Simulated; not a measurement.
# CaI4, PBE: a self-consistent calculation at fixed positions

Program: an electronic-structure code (development build), plane waves with its own PAW datasets. The system is an isolated atom, molecule or cluster in a periodic box.

## Input

Lengths are in Å, energies in eV and positions fractional. Keys for the starting density, mixing and convergence are left out.

```yaml
crystal:
  lattice:
    - [12.569743, 0.0, 0.0]
    - [0.0, 12.569743, 0.0]
    - [0.0, 0.0, 12.569743]
  atoms:
    - { symbol: Ca, position: [0.5, 0.5, 0.5] }
    - { symbol: I, position: [0.639004565, 0.639004565, 0.639004565] }
    - { symbol: I, position: [0.639004565, 0.360995435, 0.360995435] }
    - { symbol: I, position: [0.360995435, 0.639004565, 0.360995435] }
    - { symbol: I, position: [0.360995435, 0.360995435, 0.639004565] }
kpoints:
  mp_grid: { grid: [1, 1, 1], shift: [0.0, 0.0, 0.0] }
magnetization:
  spin_polarized: true
scf:
  occupations: { method: fermi_dirac }
hamiltonian:
  pseudopotentials: { kind: paw }
  xc: pbe
total_charge: 1
basis:
  ecutwfc: 420
```

## Result

- Free energy: -31864.5049 eV per cell, -6372.9010 eV per atom (its zero depends on the PAW datasets)
- Energy extrapolated to zero smearing: -31864.2925 eV per cell
- Valence electrons: 77
- k-points at the start of the run: 1
- Spin: collinear
- Total spin moment of the cell: about 3.0 μB

Electrons near each atom are the smooth valence density's integral over a sphere (radii in Å: Ca 1.40, I 1.40). The spheres may overlap, only waves up to 11 Å⁻¹ are summed, and the values aren't ionic charges. The spin moments are the program's own, from other spheres that don't overlap.

| Atom | Electrons | Spin moment, μB |
|---|---|---|
| Ca 1 | 8.37 | -0.01 |
| I 2 | 14.93 | 0.48 |
| I 3 | 14.93 | 0.48 |
| I 4 | 14.93 | 0.48 |
| I 5 | 14.93 | 0.48 |

Long-wave Fourier components of the smooth valence density, as its integral over the cell times exp(-iG·r), in electrons:

| h k l | d, Å | Re | Im |
|---|---|---|---|
| 0 0 1 | 12.570 | -51.1 | 0.00 |
| 0 1 0 | 12.570 | -51.1 | 0.00 |
| 1 0 0 | 12.570 | -51.1 | 0.00 |
| 0 1 1 | 8.888 | 34.9 | 0.00 |
| 0 1 -1 | 8.888 | 34.9 | 0.00 |
| 1 0 1 | 8.888 | 34.9 | 0.00 |
| 1 0 -1 | 8.888 | 34.9 | 0.00 |
| 1 1 0 | 8.888 | 34.9 | 0.00 |
| 1 -1 0 | 8.888 | 34.9 | 0.00 |
| 1 1 1 | 7.257 | -24.7 | -27.3 |
| 1 1 -1 | 7.257 | -24.7 | 27.3 |
| 1 -1 1 | 7.257 | -24.7 | 27.3 |
| 1 -1 -1 | 7.257 | -24.7 | -27.3 |
| 0 0 2 | 6.285 | -1.95 | 0.00 |

This state isn't known to be the ground state.
